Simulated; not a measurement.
# Se2Ga2, PBE: a self-consistent calculation at fixed positions

Program: an electronic-structure code (development build), plane waves with its own PAW datasets. The cell is a known structure type with other elements put in, at an estimated volume. It was generated, and needn't be a real material.

## Input

Lengths are in Å, energies in eV and positions fractional. Keys for the starting density, mixing and convergence are left out.

```yaml
crystal:
  lattice:
    - [1.898509, 3.288312, 0.0]
    - [-1.898509, 3.288312, 0.0]
    - [0.0, -2.192208, 8.011706]
  atoms:
    - { symbol: Se, position: [0.6165, 0.6165, 0.8495] }
    - { symbol: Se, position: [0.8281, 0.8281, 0.4843] }
    - { symbol: Ga, position: [0.0, 0.0, 0.0] }
    - { symbol: Ga, position: [0.1114, 0.1114, 0.3342] }
kpoints:
  mp_grid: { grid: [6, 6, 3], shift: [0.5, 0.5, 0.0] }
magnetization:
  spin_polarized: false
scf:
  occupations: { method: fermi_dirac, width: 0.0326 }
  lower_state_search: "off"
hamiltonian:
  pseudopotentials: { kind: paw }
  xc: pbe
basis:
  ecutwfc: 420
```

## Result

- Free energy: -18506.3766 eV per cell, -4626.5942 eV per atom (its zero depends on the PAW datasets)
- Energy extrapolated to zero smearing: -18506.3766 eV per cell
- Valence electrons: 58
- k-points at the start of the run: 33
- Spin: not polarised

Electrons near each atom are the smooth valence density's integral over a sphere (radii in Å: Se 1.40, Ga 1.40). The spheres may overlap, only waves up to 11 Å⁻¹ are summed, and the values aren't ionic charges.

| Atom | Electrons |
|---|---|
| Se 1 | 15.09 |
| Se 2 | 15.05 |
| Ga 3 | 12.00 |
| Ga 4 | 12.01 |

Long-wave Fourier components of the smooth valence density, as its integral over the cell times exp(-iG·r), in electrons:

| h k l | d, Å | Re | Im |
|---|---|---|---|
| 0 0 1 | 8.012 | -0.14 | 0.21 |
| 0 0 2 | 4.006 | 13.6 | 23.4 |
| 0 1 0 | 3.258 | 13.6 | 11.7 |
| 1 1 -1 | 3.258 | 13.6 | -11.7 |
| 1 0 0 | 3.258 | 13.6 | 11.7 |
| 0 1 -1 | 3.172 | 5.83 | 11.1 |
| 1 1 0 | 3.172 | 5.83 | -11.1 |
| 1 0 -1 | 3.172 | 5.83 | 11.1 |
| 0 1 1 | 2.885 | -13.9 | -15.1 |
| 1 0 1 | 2.885 | -13.9 | -15.1 |
| 1 1 -2 | 2.885 | -13.9 | 15.1 |
| 0 1 -2 | 2.714 | 15.8 | 9.96 |
| 1 0 -2 | 2.714 | 15.8 | 9.96 |
| 1 1 1 | 2.714 | 15.8 | -9.96 |

This state isn't known to be the ground state.
